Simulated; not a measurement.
# ReF6Rb2, a composed functional: a self-consistent calculation at fixed positions

Program: an electronic-structure code (development build), plane waves with its own PAW datasets. The cell is strained, with displaced atoms. It was generated, and needn't be a real material.

## Input

Lengths are in Å, energies in eV and positions fractional. Keys for the starting density, mixing and convergence are left out.

```yaml
crystal:
  lattice:
    - [3.070395, 5.31651, 0.102515]
    - [-3.067043, 5.314575, 0.009711]
    - [0.07306, 0.051009, 4.761518]
  atoms:
    - { symbol: Re, position: [0.013843, 0.97615, 0.990513] }
    - { symbol: F, position: [0.32279, 0.853775, 0.23962] }
    - { symbol: F, position: [0.856223, 0.307869, 0.242931] }
    - { symbol: F, position: [0.822346, 0.848468, 0.219043] }
    - { symbol: F, position: [0.184811, 0.1591, 0.785825] }
    - { symbol: F, position: [0.152466, 0.689887, 0.781801] }
    - { symbol: F, position: [0.675306, 0.161585, 0.765604] }
    - { symbol: Rb, position: [0.323243, 0.330562, 0.295676] }
    - { symbol: Rb, position: [0.660269, 0.690666, 0.716991] }
kpoints:
  mp_grid: { grid: [4, 4, 4], shift: [0.0, 0.0, 0.0] }
magnetization:
  spin_polarized: false
scf:
  occupations: { method: cold, width: 0.028 }
  lower_state_search: "off"
hamiltonian:
  pseudopotentials: { kind: paw }
  xc: { exchange: pbe, correlation: lda }
basis:
  ecutwfc: 420
```

## Result

- Free energy: -22485.1420 eV per cell, -2498.3491 eV per atom (its zero depends on the PAW datasets)
- Energy extrapolated to zero smearing: -22485.1414 eV per cell
- Valence electrons: 75
- k-points at the start of the run: 36
- Spin: not polarised

Electrons near each atom are the smooth valence density's integral over a sphere (radii in Å: Re 1.40, F 0.96, Rb 1.40). The spheres may overlap, only waves up to 11 Å⁻¹ are summed, and the values aren't ionic charges.

| Atom | Electrons |
|---|---|
| Re 1 | 13.80 |
| F 2 | 6.70 |
| F 3 | 6.68 |
| F 4 | 6.72 |
| F 5 | 6.69 |
| F 6 | 6.80 |
| F 7 | 6.68 |
| Rb 8 | 7.46 |
| Rb 9 | 7.46 |

Long-wave Fourier components of the smooth valence density, as its integral over the cell times exp(-iG·r), in electrons:

| h k l | d, Å | Re | Im |
|---|---|---|---|
| 1 1 0 | 5.315 | 10.5 | 0.65 |
| 1 0 0 | 5.314 | 12.6 | -1.65 |
| 0 1 0 | 5.313 | 16.1 | 1.41 |
| 0 0 1 | 4.759 | 13.3 | 0.52 |
| 1 0 1 | 3.612 | 12.7 | -1.80 |
| 1 1 1 | 3.583 | 8.33 | 1.53 |
| 0 1 -1 | 3.573 | 12.1 | 1.76 |
| 0 1 1 | 3.518 | 11.2 | 2.56 |
| 1 1 -1 | 3.509 | 12.9 | 0.60 |
| 1 0 -1 | 3.482 | 10.7 | -0.56 |
| 2 1 0 | 3.068 | 5.66 | 0.76 |
| 1 2 0 | 3.068 | 5.57 | 0.99 |
| 1 -1 0 | 3.068 | 5.81 | -1.14 |
| 2 2 0 | 2.657 | -9.90 | 2.05 |

This state isn't known to be the ground state.
